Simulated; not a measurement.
# I4, PBE: a self-consistent calculation at fixed positions

Program: an electronic-structure code (development build), plane waves with its own PAW datasets. The cell is a known structure type with other elements put in, then strained and with its atoms displaced. It was generated, and needn't be a real material.

## Input

Lengths are in Å, energies in eV and positions fractional. Keys for the starting density, mixing and convergence are left out.

```yaml
crystal:
  lattice:
    - [3.677708, 2.609324, 0.00246]
    - [3.665353, -2.59205, -0.058939]
    - [0.074938, -0.113898, -9.494761]
  atoms:
    - { symbol: I, position: [0.151144, 0.832931, 0.915245] }
    - { symbol: I, position: [0.358584, 0.583173, 0.375716] }
    - { symbol: I, position: [0.839115, 0.129496, 0.101394] }
    - { symbol: I, position: [0.692034, 0.371034, 0.611415] }
kpoints:
  mp_grid: { grid: [4, 4, 2], shift: [0.0, 0.5, 0.0] }
magnetization:
  spin_polarized: false
scf:
  occupations: { method: methfessel_paxton, width: 0.0258 }
  lower_state_search: "off"
hamiltonian:
  pseudopotentials: { kind: paw }
  xc: pbe
basis:
  ecutwfc: 420
```

## Result

- Free energy: -30050.5216 eV per cell, -7512.6304 eV per atom (its zero depends on the PAW datasets)
- Energy extrapolated to zero smearing: -30050.5216 eV per cell
- Valence electrons: 68
- k-points at the start of the run: 16
- Spin: not polarised

Electrons near each atom are the smooth valence density's integral over a sphere (radii in Å: I 1.40). The spheres may overlap, only waves up to 11 Å⁻¹ are summed, and the values aren't ionic charges.

| Atom | Electrons |
|---|---|
| I 1 | 15.21 |
| I 2 | 15.03 |
| I 3 | 15.20 |
| I 4 | 15.03 |

Long-wave Fourier components of the smooth valence density, as its integral over the cell times exp(-iG·r), in electrons:

| h k l | d, Å | Re | Im |
|---|---|---|---|
| 0 0 1 | 9.492 | 2.99 | -2.34 |
| 0 0 2 | 4.746 | 12.9 | -0.91 |
| 1 0 0 | 4.254 | 1.61 | 2.46 |
| 0 1 0 | 4.234 | -4.63 | -1.07 |
| 0 1 1 | 3.908 | 25.1 | 4.53 |
| 1 0 -1 | 3.897 | 22.8 | -4.56 |
| 1 0 1 | 3.867 | 17.1 | 0.13 |
| 0 1 -1 | 3.826 | 26.1 | 4.23 |
| 1 1 0 | 3.671 | 44.6 | 3.11 |
| 1 1 1 | 3.442 | 9.33 | 1.60 |
| 1 1 -1 | 3.406 | -3.11 | 4.71 |
| 0 1 2 | 3.205 | -25.1 | -3.38 |
| 1 0 -2 | 3.184 | -30.1 | 2.94 |
| 0 0 3 | 3.164 | 9.02 | 2.17 |

This state isn't known to be the ground state.
